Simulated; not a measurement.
# Be2Mn6, a composed functional: a self-consistent calculation at fixed positions

Program: an electronic-structure code (development build), plane waves with its own PAW datasets. The cell is a known structure type with other elements put in, at an estimated volume. It was generated, and needn't be a real material.

## Input

Lengths are in Å, energies in eV and positions fractional. Keys for the starting density, mixing and convergence are left out.

```yaml
crystal:
  lattice:
    - [5.100111, 0.0, 0.0]
    - [-2.550056, 4.416829, 0.0]
    - [0.0, 0.0, 4.092928]
  atoms:
    - { symbol: Be, position: [0.3333, 0.6667, 0.25] }
    - { symbol: Be, position: [0.6666, 0.3333, 0.75] }
    - { symbol: Mn, position: [0.8373, 0.6746, 0.25] }
    - { symbol: Mn, position: [0.1627, 0.8373, 0.75] }
    - { symbol: Mn, position: [0.3254, 0.1627, 0.25] }
    - { symbol: Mn, position: [0.1627, 0.3254, 0.75] }
    - { symbol: Mn, position: [0.8373, 0.1627, 0.25] }
    - { symbol: Mn, position: [0.6746, 0.8373, 0.75] }
kpoints:
  mp_grid: { grid: [2, 2, 3], shift: [0, 0, 0] }
magnetization:
  spin_polarized: false
scf:
  occupations: { method: fermi_dirac }
hamiltonian:
  pseudopotentials: { kind: paw }
  xc:
    exchange: pbe
    correlation: pbe
    exx: { coeff: 0.113, omega: 0.151 }
basis:
  ecutwfc: 420
```

## Result

The hybrid ran on the mesh above. Its free energy and density were then corrected to a 4×4×5 mesh, by adding the change that a PBE run showed between the two meshes.

- Free energy: -23569.1370 eV per cell, -2946.1421 eV per atom (its zero depends on the PAW datasets)
- Valence electrons: 94
- k-points at the start of the run: 6
- Spin: not polarised

Electrons near each atom are the smooth valence density's integral over a sphere (radii in Å: Be 1.31, Mn 1.40). The spheres may overlap, only waves up to 11 Å⁻¹ are summed, and the values aren't ionic charges.

| Atom | Electrons |
|---|---|
| Be 1 | 2.09 |
| Be 2 | 2.09 |
| Mn 3 | 14.83 |
| Mn 4 | 14.83 |
| Mn 5 | 14.83 |
| Mn 6 | 14.83 |
| Mn 7 | 14.83 |
| Mn 8 | 14.83 |

Long-wave Fourier components of the smooth valence density, as its integral over the cell times exp(-iG·r), in electrons:

| h k l | d, Å | Re | Im |
|---|---|---|---|
| 0 1 0 | 4.417 | 13.5 | 0.00 |
| 1 0 0 | 4.417 | 13.5 | 0.00 |
| 1 -1 0 | 4.417 | 13.5 | 0.00 |
| 0 1 1 | 3.002 | -15.9 | 0.00 |
| 0 1 -1 | 3.002 | 15.9 | 0.00 |
| 1 0 1 | 3.002 | 15.9 | 0.00 |
| 1 0 -1 | 3.002 | -15.9 | 0.00 |
| 1 -1 1 | 3.002 | -15.9 | 0.00 |
| 1 -1 -1 | 3.002 | 15.9 | 0.00 |
| 1 1 0 | 2.550 | -17.7 | 0.00 |
| 1 -2 0 | 2.550 | -17.7 | 0.00 |
| 2 -1 0 | 2.550 | -17.7 | 0.00 |
| 0 2 0 | 2.208 | -24.6 | 0.00 |
| 2 0 0 | 2.208 | -24.6 | 0.00 |

This state isn't known to be the ground state.
